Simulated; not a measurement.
# B4Pd4, PBE: a self-consistent calculation at fixed positions

Program: an electronic-structure code (development build), plane waves with its own PAW datasets. The cell is a known structure type with other elements put in, then strained and with its atoms displaced. It was generated, and needn't be a real material.

## Input

Lengths are in Å, energies in eV and positions fractional. Keys for the starting density, mixing and convergence are left out.

```yaml
crystal:
  lattice:
    - [5.11911, 0.190883, -0.024553]
    - [0.115227, 3.014056, -0.048268]
    - [-0.026896, -0.08759, 5.618892]
  atoms:
    - { symbol: B, position: [0.18497, 0.234684, 0.582683] }
    - { symbol: B, position: [0.330828, 0.753022, 0.066889] }
    - { symbol: B, position: [0.664761, 0.269384, 0.926648] }
    - { symbol: B, position: [0.819497, 0.76119, 0.421672] }
    - { symbol: Pd, position: [0.008052, 0.264234, 0.187566] }
    - { symbol: Pd, position: [0.479785, 0.782085, 0.6877] }
    - { symbol: Pd, position: [0.526894, 0.240844, 0.323001] }
    - { symbol: Pd, position: [0.988619, 0.734255, 0.815592] }
kpoints:
  mp_grid: { grid: [4, 6, 3], shift: [0.0, 0.0, 0.0] }
magnetization:
  spin_polarized: false
scf:
  occupations: { method: gaussian, width: 0.0784 }
  lower_state_search: "off"
hamiltonian:
  pseudopotentials: { kind: paw }
  xc: pbe
basis:
  ecutwfc: 420
```

## Result

- Free energy: -28512.2486 eV per cell, -3564.0311 eV per atom (its zero depends on the PAW datasets)
- Energy extrapolated to zero smearing: -28512.2458 eV per cell
- Valence electrons: 84
- k-points at the start of the run: 38
- Spin: not polarised

Electrons near each atom are the smooth valence density's integral over a sphere (radii in Å: B 1.15, Pd 1.40). The spheres may overlap, only waves up to 11 Å⁻¹ are summed, and the values aren't ionic charges.

| Atom | Electrons |
|---|---|
| B 1 | 2.81 |
| B 2 | 2.68 |
| B 3 | 2.72 |
| B 4 | 2.82 |
| Pd 5 | 17.78 |
| Pd 6 | 17.93 |
| Pd 7 | 17.85 |
| Pd 8 | 17.79 |

Long-wave Fourier components of the smooth valence density, as its integral over the cell times exp(-iG·r), in electrons:

| h k l | d, Å | Re | Im |
|---|---|---|---|
| 0 0 1 | 5.617 | -0.51 | 0.45 |
| 1 0 0 | 5.108 | -0.10 | 0.90 |
| 1 0 -1 | 3.794 | 16.3 | 0.34 |
| 1 0 1 | 3.764 | 21.0 | -0.90 |
| 0 1 0 | 3.007 | 0.92 | -0.22 |
| 0 0 2 | 2.808 | -27.0 | 1.32 |
| 0 1 -1 | 2.686 | 34.1 | -0.35 |
| 1 1 0 | 2.681 | -2.86 | -0.19 |
| 0 1 1 | 2.617 | -37.5 | 2.14 |
| 2 0 0 | 2.554 | 36.7 | -0.39 |
| 1 -1 0 | 2.510 | -5.91 | -0.47 |
| 1 0 -2 | 2.469 | 4.46 | 0.32 |
| 1 0 2 | 2.453 | -6.38 | -0.85 |
| 1 1 -1 | 2.450 | 1.31 | 1.33 |

This state isn't known to be the ground state.
